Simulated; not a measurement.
# Gd2CuO4, PBE: a self-consistent calculation at fixed positions

Program: an electronic-structure code (development build), plane waves with its own PAW datasets. The cell is strained, with displaced atoms. It was generated, and needn't be a real material.

## Input

Lengths are in Å, energies in eV and positions fractional. Keys for the starting density, mixing and convergence are left out.

```yaml
crystal:
  lattice:
    - [-0.011147, 3.820292, 0.006415]
    - [3.825216, -0.011147, -0.008808]
    - [1.920394, 1.894843, -5.787428]
  atoms:
    - { symbol: Gd, position: [0.320889, 0.333256, 0.294764] }
    - { symbol: Gd, position: [0.627446, 0.676151, 0.719947] }
    - { symbol: Cu, position: [0.034119, 0.014947, 0.0059] }
    - { symbol: O, position: [0.7583, 0.233936, 0.466121] }
    - { symbol: O, position: [0.265085, 0.713253, 0.475102] }
    - { symbol: O, position: [0.499758, 0.030394, 0.979941] }
    - { symbol: O, position: [0.955597, 0.529806, 0.043028] }
kpoints:
  mp_grid: { grid: [5, 5, 3], shift: [0.5, 0.5, 0.0] }
magnetization:
  spin_polarized: false
scf:
  occupations: { method: fermi_dirac }
  lower_state_search: "off"
hamiltonian:
  pseudopotentials: { kind: paw }
  xc: pbe
basis:
  ecutwfc: 420
```

## Result

- Free energy: -27551.3680 eV per cell, -3935.9097 eV per atom (its zero depends on the PAW datasets)
- Energy extrapolated to zero smearing: -27550.6926 eV per cell
- Valence electrons: 79
- k-points at the start of the run: 38
- Spin: not polarised

Electrons near each atom are the smooth valence density's integral over a sphere (radii in Å: Gd 1.40, Cu 1.40, O 0.95). The spheres may overlap, only waves up to 11 Å⁻¹ are summed, and the values aren't ionic charges.

| Atom | Electrons |
|---|---|
| Gd 1 | 16.24 |
| Gd 2 | 15.93 |
| Cu 3 | 19.66 |
| O 4 | 5.73 |
| O 5 | 5.70 |
| O 6 | 5.76 |
| O 7 | 5.70 |

Long-wave Fourier components of the smooth valence density, as its integral over the cell times exp(-iG·r), in electrons:

| h k l | d, Å | Re | Im |
|---|---|---|---|
| 0 0 1 | 5.786 | 10.2 | -3.22 |
| 0 1 1 | 3.637 | -1.79 | 1.33 |
| 1 0 0 | 3.631 | 1.12 | -4.18 |
| 0 1 0 | 3.627 | 3.37 | -1.27 |
| 1 0 1 | 3.624 | -0.43 | -6.30 |
| 0 0 2 | 2.893 | 12.3 | 2.69 |
| 0 1 2 | 2.722 | 30.3 | -1.20 |
| 1 0 -1 | 2.719 | 30.5 | 3.99 |
| 1 -1 0 | 2.711 | 16.4 | 1.29 |
| 0 1 -1 | 2.710 | 32.9 | -2.15 |
| 1 0 2 | 2.710 | 29.5 | -5.07 |
| 1 1 1 | 2.695 | 15.1 | -4.38 |
| 1 -1 -1 | 2.460 | 11.4 | -7.65 |
| 1 -1 1 | 2.450 | 7.34 | -5.30 |

This state isn't known to be the ground state.
